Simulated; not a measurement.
# Sb3Ti2Ru, r2SCAN with spin-orbit coupling: a self-consistent calculation at fixed positions

Program: an electronic-structure code (development build), plane waves with its own PAW datasets. The cell is a known structure type with other elements put in, at an estimated volume. It was generated, and needn't be a real material.

## Input

Lengths are in Å, energies in eV and positions fractional. Keys for the starting density, mixing and convergence are left out.

```yaml
crystal:
  lattice:
    - [3.993105, 0.0, 0.0]
    - [0.0, 3.993105, 0.0]
    - [0.0, 0.0, 8.797185]
  atoms:
    - { symbol: Sb, position: [0.0, 0.5, 0.3835] }
    - { symbol: Sb, position: [0.5, 0.0, 0.6165] }
    - { symbol: Ti, position: [0.0, 0.5, 0.7315] }
    - { symbol: Ti, position: [0.5, 0.0, 0.2685] }
    - { symbol: Sb, position: [0.5, 0.5, 0.0] }
    - { symbol: Ru, position: [0.0, 0.0, 0.0] }
kpoints:
  mp_grid: { grid: [5, 5, 2], shift: [0.5, 0.5, 0.0] }
magnetization:
  noncollinear: true
  spin_orbit: true
scf:
  occupations: { method: fermi_dirac }
hamiltonian:
  pseudopotentials: { kind: paw_fr }
  xc: r2scan
basis:
  ecutwfc: 500
```

## Result

- Free energy: -30356.8722 eV per cell, -5059.4787 eV per atom (its zero depends on the PAW datasets)
- Energy extrapolated to zero smearing: -30356.7837 eV per cell
- Valence electrons: 85
- k-points at the start of the run: 12
- Spin: spinor wavefunctions, with every site's spin moment under 0.01 μB

Electrons near each atom are the smooth valence density's integral over a sphere (radii in Å: Sb 1.40, Ti 1.40, Ru 1.40). The spheres may overlap, only waves up to 11 Å⁻¹ are summed, and the values aren't ionic charges.

| Atom | Electrons |
|---|---|
| Sb 1 | 13.09 |
| Sb 2 | 13.09 |
| Ti 3 | 10.54 |
| Ti 4 | 10.54 |
| Sb 5 | 13.15 |
| Ru 6 | 14.91 |

Long-wave Fourier components of the smooth valence density, as its integral over the cell times exp(-iG·r), in electrons:

| h k l | d, Å | Re | Im |
|---|---|---|---|
| 0 0 1 | 8.797 | 5.62 | 0.00 |
| 0 0 2 | 4.399 | 8.46 | 0.00 |
| 0 1 0 | 3.993 | 1.14 | 0.00 |
| 1 0 0 | 3.993 | 1.14 | 0.00 |
| 0 1 1 | 3.636 | 1.04 | -2.69 |
| 0 1 -1 | 3.636 | 1.04 | 2.69 |
| 1 0 1 | 3.636 | 1.04 | 2.69 |
| 1 0 -1 | 3.636 | 1.04 | -2.69 |
| 0 1 2 | 2.957 | 0.76 | -14.2 |
| 0 1 -2 | 2.957 | 0.76 | 14.2 |
| 1 0 2 | 2.957 | 0.76 | 14.2 |
| 1 0 -2 | 2.957 | 0.76 | -14.2 |
| 0 0 3 | 2.932 | 33.2 | 0.00 |
| 1 1 0 | 2.824 | -13.0 | 0.00 |

A later search on this cell and these settings reached a lower state, so the state above isn't the ground state.
